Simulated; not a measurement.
# Sb4Yb2Mg4, PBE: a self-consistent calculation at fixed positions

Program: an electronic-structure code (development build), plane waves with its own PAW datasets. The cell matches entry 7222677 of the Crystallography Open Database, at 0.974 times its volume per atom.

## Input

Lengths are in Å, energies in eV and positions fractional. Keys for the starting density, mixing and convergence are left out.

```yaml
crystal:
  lattice:
    - [4.60867607, 0.0, 0.0]
    - [-2.30433803, 3.99123241, 0.0]
    - [0.0, 0.0, 14.94598604]
  symmetry: { detect: false, time_reversal: true }
  atoms:
    - { symbol: Sb, position: [0.6667, 0.3333, 0.122645] }
    - { symbol: Sb, position: [0.6667, 0.3333, 0.622645] }
    - { symbol: Sb, position: [0.3333, 0.6667, 0.377355] }
    - { symbol: Sb, position: [0.3333, 0.6667, 0.877355] }
    - { symbol: Yb, position: [0.0, 0.0, 0.0], spin: 1.0 }
    - { symbol: Yb, position: [0.0, 0.0, 0.5], spin: 1.0 }
    - { symbol: Mg, position: [0.6667, 0.3333, 0.31585] }
    - { symbol: Mg, position: [0.6667, 0.3333, 0.81585] }
    - { symbol: Mg, position: [0.3333, 0.6667, 0.18415] }
    - { symbol: Mg, position: [0.3333, 0.6667, 0.68415] }
kpoints:
  mp_grid: { grid: [5, 5, 2], shift: [0.0, 0.0, 0.0] }
magnetization:
  spin_polarized: true
scf:
  occupations: { method: gaussian, width: 0.0314 }
  lower_state_search: "off"
hamiltonian:
  pseudopotentials: { kind: paw }
  xc: pbe
basis:
  ecutwfc: 420
```

## Result

- Free energy: -61229.8669 eV per cell, -6122.9867 eV per atom (its zero depends on the PAW datasets)
- Energy extrapolated to zero smearing: -61229.8659 eV per cell
- Valence electrons: 148
- k-points at the start of the run: 26
- Spin: collinear, with every site's spin moment under 0.01 μB

Electrons near each atom are the smooth valence density's integral over a sphere (radii in Å: Sb 1.40, Yb 1.40, Mg 1.40). The spheres may overlap, only waves up to 11 Å⁻¹ are summed, and the values aren't ionic charges.

| Atom | Electrons |
|---|---|
| Sb 1 | 13.30 |
| Sb 2 | 13.30 |
| Sb 3 | 13.30 |
| Sb 4 | 13.30 |
| Yb 5 | 22.02 |
| Yb 6 | 22.02 |
| Mg 7 | 8.94 |
| Mg 8 | 8.94 |
| Mg 9 | 8.94 |
| Mg 10 | 8.94 |

Long-wave Fourier components of the smooth valence density, as its integral over the cell times exp(-iG·r), in electrons:

| h k l | d, Å | Re | Im |
|---|---|---|---|
| 0 0 2 | 7.473 | 21.0 | 0.00 |
| 0 1 0 | 3.991 | 0.06 | 0.00 |
| 1 0 0 | 3.991 | 0.06 | 0.00 |
| 1 -1 0 | 3.991 | 0.02 | 0.00 |
| 0 0 4 | 3.736 | -7.83 | 0.00 |
| 0 1 2 | 3.521 | 29.7 | 0.00 |
| 0 1 -2 | 3.521 | 61.2 | 0.00 |
| 1 0 2 | 3.521 | 61.2 | 0.00 |
| 1 0 -2 | 3.521 | 29.7 | 0.00 |
| 1 -1 2 | 3.521 | 29.7 | 0.00 |
| 1 -1 -2 | 3.521 | 61.2 | 0.00 |
| 0 1 4 | 2.728 | 23.5 | 0.00 |
| 0 1 -4 | 2.728 | 73.5 | 0.00 |
| 1 0 4 | 2.728 | 73.5 | 0.00 |

This state isn't known to be the ground state.
